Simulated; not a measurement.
# SnSe4CuHg, a composed functional: a self-consistent calculation at fixed positions

Program: an electronic-structure code (development build), plane waves with its own PAW datasets. The cell is a crystal's, with a point defect. It was generated, and needn't be a real material.

## Input

Lengths are in Å, energies in eV and positions fractional. Keys for the starting density, mixing and convergence are left out.

```yaml
crystal:
  lattice:
    - [-0.045228, 5.859017, -0.010171]
    - [5.912199, -0.045228, -0.001296]
    - [2.934755, 2.916857, -5.660837]
  atoms:
    - { symbol: Sn, position: [0.457206, 0.523422, 0.985304] }
    - { symbol: Se, position: [0.420699, 0.406293, 0.719305] }
    - { symbol: Se, position: [0.604959, 0.167881, 0.227656] }
    - { symbol: Se, position: [0.919244, 0.868236, 0.696294] }
    - { symbol: Se, position: [0.163684, 0.62913, 0.275899] }
    - { symbol: Cu, position: [0.335777, 0.733256, 0.442061] }
    - { symbol: Hg, position: [0.979957, 0.991076, 0.043267] }
kpoints:
  mp_grid: { grid: [2, 2, 2], shift: [0, 0, 0] }
magnetization:
  spin_polarized: false
scf:
  occupations: { method: fermi_dirac, width: 0.0168 }
hamiltonian:
  pseudopotentials: { kind: paw }
  xc:
    exchange: pbe
    correlation: pbe
    exx: [{ coeff: 0.163, omega: 0.567 }, { coeff: 0.066 }]
basis:
  ecutwfc: 420
```

## Result

The hybrid ran on the mesh above. Its free energy and density were then corrected to a 4×4×3 mesh, by adding the change that a PBE run showed between the two meshes.

- Free energy: -48345.5380 eV per cell, -6906.5054 eV per atom (its zero depends on the PAW datasets)
- Valence electrons: 117
- k-points at the start of the run: 8
- Spin: not polarised

Electrons near each atom are the smooth valence density's integral over a sphere (radii in Å: Sn 1.40, Se 1.40, Cu 1.40, Hg 1.40). The spheres may overlap, only waves up to 11 Å⁻¹ are summed, and the values aren't ionic charges.

| Atom | Electrons |
|---|---|
| Sn 1 | 12.47 |
| Se 2 | 15.13 |
| Se 3 | 15.08 |
| Se 4 | 14.80 |
| Se 5 | 15.35 |
| Cu 6 | 18.88 |
| Hg 7 | 18.53 |

Long-wave Fourier components of the smooth valence density, as its integral over the cell times exp(-iG·r), in electrons:

| h k l | d, Å | Re | Im |
|---|---|---|---|
| 0 0 1 | 5.655 | 4.07 | -10.4 |
| 0 1 1 | 5.240 | 10.5 | -23.3 |
| 0 1 0 | 5.238 | -0.96 | 20.1 |
| 1 0 1 | 5.210 | 1.56 | 16.0 |
| 1 0 0 | 5.195 | -6.79 | -18.7 |
| 1 -1 0 | 4.194 | 12.0 | 7.57 |
| 1 1 1 | 4.130 | 8.08 | -1.13 |
| 1 -1 1 | 3.372 | 32.7 | 41.5 |
| 1 -1 -1 | 3.365 | 21.3 | -48.9 |
| 1 1 2 | 3.340 | 34.4 | -40.9 |
| 1 1 0 | 3.331 | 48.6 | 41.3 |
| 0 1 2 | 3.179 | -5.57 | -0.73 |
| 0 1 -1 | 3.178 | 4.93 | -12.5 |
| 1 0 2 | 3.175 | 18.1 | -18.4 |

This state isn't known to be the ground state.
